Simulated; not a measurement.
# Sc3CoC4, a composed functional: a self-consistent calculation at fixed positions

Program: an electronic-structure code (development build), plane waves with its own PAW datasets. The cell is strained, with displaced atoms. It was generated, and needn't be a real material.

## Input

Lengths are in Å, energies in eV and positions fractional. Keys for the starting density, mixing and convergence are left out.

```yaml
crystal:
  lattice:
    - [0.073231, 4.346125, 0.046691]
    - [3.225123, 0.056652, 0.030932]
    - [1.594357, 2.137374, -5.8701]
  atoms:
    - { symbol: Sc, position: [0.001632, 0.51622, 0.998918] }
    - { symbol: Sc, position: [0.683286, 0.681098, 0.620124] }
    - { symbol: Sc, position: [0.305625, 0.315015, 0.376561] }
    - { symbol: Co, position: [0.501524, 0.00891, 0.99411] }
    - { symbol: C, position: [0.037705, 0.870673, 0.252093] }
    - { symbol: C, position: [0.703886, 0.86695, 0.254279] }
    - { symbol: C, position: [0.960227, 0.120798, 0.751617] }
    - { symbol: C, position: [0.29419, 0.121897, 0.749824] }
kpoints:
  mp_grid: { grid: [3, 4, 2], shift: [0, 0, 0] }
magnetization:
  spin_polarized: false
scf:
  occupations: { method: gaussian, width: 0.2123 }
hamiltonian:
  pseudopotentials: { kind: paw }
  xc:
    exchange: pbe
    correlation: pbe
    exx: [{ coeff: 0.277, omega: 0.428 }, { coeff: 0.119 }]
basis:
  ecutwfc: 420
```

## Result

The hybrid ran on the mesh above. Its free energy and density were then corrected to a 5×6×3 mesh, by adding the change that a PBE run showed between the two meshes.

- Free energy: -12539.1942 eV per cell, -1567.3993 eV per atom (its zero depends on the PAW datasets)
- Valence electrons: 66
- k-points at the start of the run: 14
- Spin: not polarised

Electrons near each atom are the smooth valence density's integral over a sphere (radii in Å: Sc 1.40, Co 1.39, C 1.06). The spheres may overlap, only waves up to 11 Å⁻¹ are summed, and the values aren't ionic charges.

| Atom | Electrons |
|---|---|
| Sc 1 | 10.20 |
| Sc 2 | 10.03 |
| Sc 3 | 10.01 |
| Co 4 | 17.43 |
| C 5 | 4.23 |
| C 6 | 4.21 |
| C 7 | 4.21 |
| C 8 | 4.23 |

Long-wave Fourier components of the smooth valence density, as its integral over the cell times exp(-iG·r), in electrons:

| h k l | d, Å | Re | Im |
|---|---|---|---|
| 0 0 1 | 5.907 | 11.4 | 0.50 |
| 1 0 0 | 4.105 | -8.29 | -0.12 |
| 1 0 1 | 4.049 | -8.05 | -0.72 |
| 0 1 0 | 3.124 | 7.91 | 0.12 |
| 0 1 1 | 3.095 | 8.88 | 0.42 |
| 0 0 2 | 2.954 | 9.98 | 1.27 |
| 1 0 -1 | 2.949 | 1.81 | 0.70 |
| 1 0 2 | 2.887 | 1.67 | -0.11 |
| 1 1 1 | 2.632 | -2.01 | 1.68 |
| 1 -1 0 | 2.547 | -2.08 | -0.90 |
| 0 1 -1 | 2.517 | 10.3 | -0.69 |
| 0 1 2 | 2.472 | 9.95 | 0.96 |
| 1 1 0 | 2.429 | -23.5 | 0.95 |
| 1 1 2 | 2.380 | -23.5 | -0.08 |

This state isn't known to be the ground state.
